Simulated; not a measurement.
# CsO2, a composed functional: a self-consistent calculation at fixed positions

Program: an electronic-structure code (development build), plane waves with its own PAW datasets. The cell is a known structure type with other elements put in, then strained and with its atoms displaced. It was generated, and needn't be a real material.

## Input

Lengths are in Å, energies in eV and positions fractional. Keys for the starting density, mixing and convergence are left out.

```yaml
crystal:
  lattice:
    - [0.016884, 4.205566, -0.043435]
    - [4.202075, 0.016884, 0.015011]
    - [2.097045, 2.147203, -3.440364]
  atoms:
    - { symbol: Cs, position: [0.98519, 0.982985, 0.014576] }
    - { symbol: O, position: [0.447666, 0.39794, 0.18395] }
    - { symbol: O, position: [0.634579, 0.600899, 0.778349] }
kpoints:
  mp_grid: { grid: [5, 5, 5], shift: [0.5, 0.5, 0.5] }
magnetization:
  spin_polarized: false
scf:
  occupations: { method: fermi_dirac }
  lower_state_search: "off"
hamiltonian:
  pseudopotentials: { kind: paw }
  xc: { exchange: { pbe: 0.67, slater: 0.33 }, correlation: pbe }
basis:
  ecutwfc: 420
```

## Result

- Free energy: -6714.0391 eV per cell, -2238.0130 eV per atom (its zero depends on the PAW datasets)
- Energy extrapolated to zero smearing: -6713.9586 eV per cell
- Valence electrons: 21
- k-points at the start of the run: 63
- Spin: not polarised

Electrons near each atom are the smooth valence density's integral over a sphere (radii in Å: Cs 1.40, O 0.95). The spheres may overlap, only waves up to 11 Å⁻¹ are summed, and the values aren't ionic charges.

| Atom | Electrons |
|---|---|
| Cs 1 | 6.73 |
| O 2 | 5.62 |
| O 3 | 5.62 |

Long-wave Fourier components of the smooth valence density, as its integral over the cell times exp(-iG·r), in electrons:

| h k l | d, Å | Re | Im |
|---|---|---|---|
| 1 0 1 | 3.618 | -3.19 | 1.04 |
| 0 1 0 | 3.594 | -3.59 | 0.41 |
| 0 1 1 | 3.570 | -3.53 | -0.86 |
| 1 0 0 | 3.551 | -3.62 | 2.38 |
| 0 0 1 | 3.425 | 6.34 | -0.04 |
| 1 1 1 | 2.984 | 11.4 | -0.84 |
| 1 -1 0 | 2.960 | 11.1 | -2.25 |
| 1 -1 1 | 2.262 | 2.77 | -0.35 |
| 1 1 2 | 2.261 | 2.79 | 0.00 |
| 1 1 0 | 2.240 | 3.28 | -0.31 |
| 1 -1 -1 | 2.218 | 3.15 | -0.71 |
| 2 0 1 | 2.102 | 6.38 | -2.26 |
| 0 2 1 | 2.101 | 6.82 | 0.86 |
| 1 0 2 | 2.025 | 3.25 | -0.12 |

This state isn't known to be the ground state.
